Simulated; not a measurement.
# S7KP2Ge, LDA: a self-consistent calculation at fixed positions

Program: an electronic-structure code (development build), plane waves with its own PAW datasets. The cell is a known structure type with other elements put in, then strained and with its atoms displaced. It was generated, and needn't be a real material.

## Input

Lengths are in Å, energies in eV and positions fractional. Keys for the starting density, mixing and convergence are left out.

```yaml
crystal:
  lattice:
    - [4.323824, 4.882075, 0.002201]
    - [4.341157, -4.897291, -0.046599]
    - [0.999749, -0.032242, -6.102624]
  atoms:
    - { symbol: S, position: [0.717613, 0.658912, 0.271906] }
    - { symbol: S, position: [0.372659, 0.276266, 0.729997] }
    - { symbol: S, position: [0.901186, 0.508586, 0.811246] }
    - { symbol: S, position: [0.481378, 0.099337, 0.169602] }
    - { symbol: K, position: [0.917916, 0.060162, 0.484282] }
    - { symbol: P, position: [0.929497, 0.634656, 0.070841] }
    - { symbol: P, position: [0.362394, 0.043267, 0.899325] }
    - { symbol: Ge, position: [0.510734, 0.527469, 0.991733] }
    - { symbol: S, position: [0.041185, 0.961406, 0.95161] }
    - { symbol: S, position: [0.196165, 0.519824, 0.273687] }
    - { symbol: S, position: [0.485974, 0.803916, 0.749187] }
kpoints:
  mp_grid: { grid: [3, 3, 3], shift: [0.5, 0.5, 0.0] }
magnetization:
  spin_polarized: false
scf:
  occupations: { method: fermi_dirac }
  lower_state_search: "off"
hamiltonian:
  pseudopotentials: { kind: paw }
  xc: lda
basis:
  ecutwfc: 420
```

## Result

- Free energy: -13252.0549 eV per cell, -1204.7323 eV per atom (its zero depends on the PAW datasets)
- Energy extrapolated to zero smearing: -13251.9923 eV per cell
- Valence electrons: 75
- k-points at the start of the run: 14
- Spin: not polarised

Electrons near each atom are the smooth valence density's integral over a sphere (radii in Å: S 1.32, K 1.40, P 1.39, Ge 1.40). The spheres may overlap, only waves up to 11 Å⁻¹ are summed, and the values aren't ionic charges.

| Atom | Electrons |
|---|---|
| S 1 | 5.73 |
| S 2 | 5.83 |
| S 3 | 5.50 |
| S 4 | 5.44 |
| K 5 | 7.80 |
| P 6 | 5.86 |
| P 7 | 6.24 |
| Ge 8 | 12.91 |
| S 9 | 5.51 |
| S 10 | 5.13 |
| S 11 | 5.43 |

Long-wave Fourier components of the smooth valence density, as its integral over the cell times exp(-iG·r), in electrons:

| h k l | d, Å | Re | Im |
|---|---|---|---|
| 0 1 0 | 6.440 | -7.02 | 4.32 |
| 1 0 0 | 6.428 | -8.86 | 0.39 |
| 0 0 1 | 6.097 | 18.4 | 2.22 |
| 1 -1 0 | 4.889 | 14.7 | -3.48 |
| 0 1 1 | 4.752 | -9.42 | 8.55 |
| 1 0 1 | 4.712 | -9.69 | -6.22 |
| 1 1 0 | 4.272 | 2.24 | -2.01 |
| 1 0 -1 | 4.183 | -15.7 | 0.09 |
| 0 1 -1 | 4.161 | -14.1 | 2.62 |
| 1 -1 -1 | 3.833 | 3.68 | -11.6 |
| 1 1 1 | 3.810 | 8.48 | -3.02 |
| 1 -1 1 | 3.796 | 7.45 | -10.9 |
| 1 1 -1 | 3.253 | -2.41 | -4.55 |
| 0 2 0 | 3.220 | 17.4 | -12.3 |

This state isn't known to be the ground state.
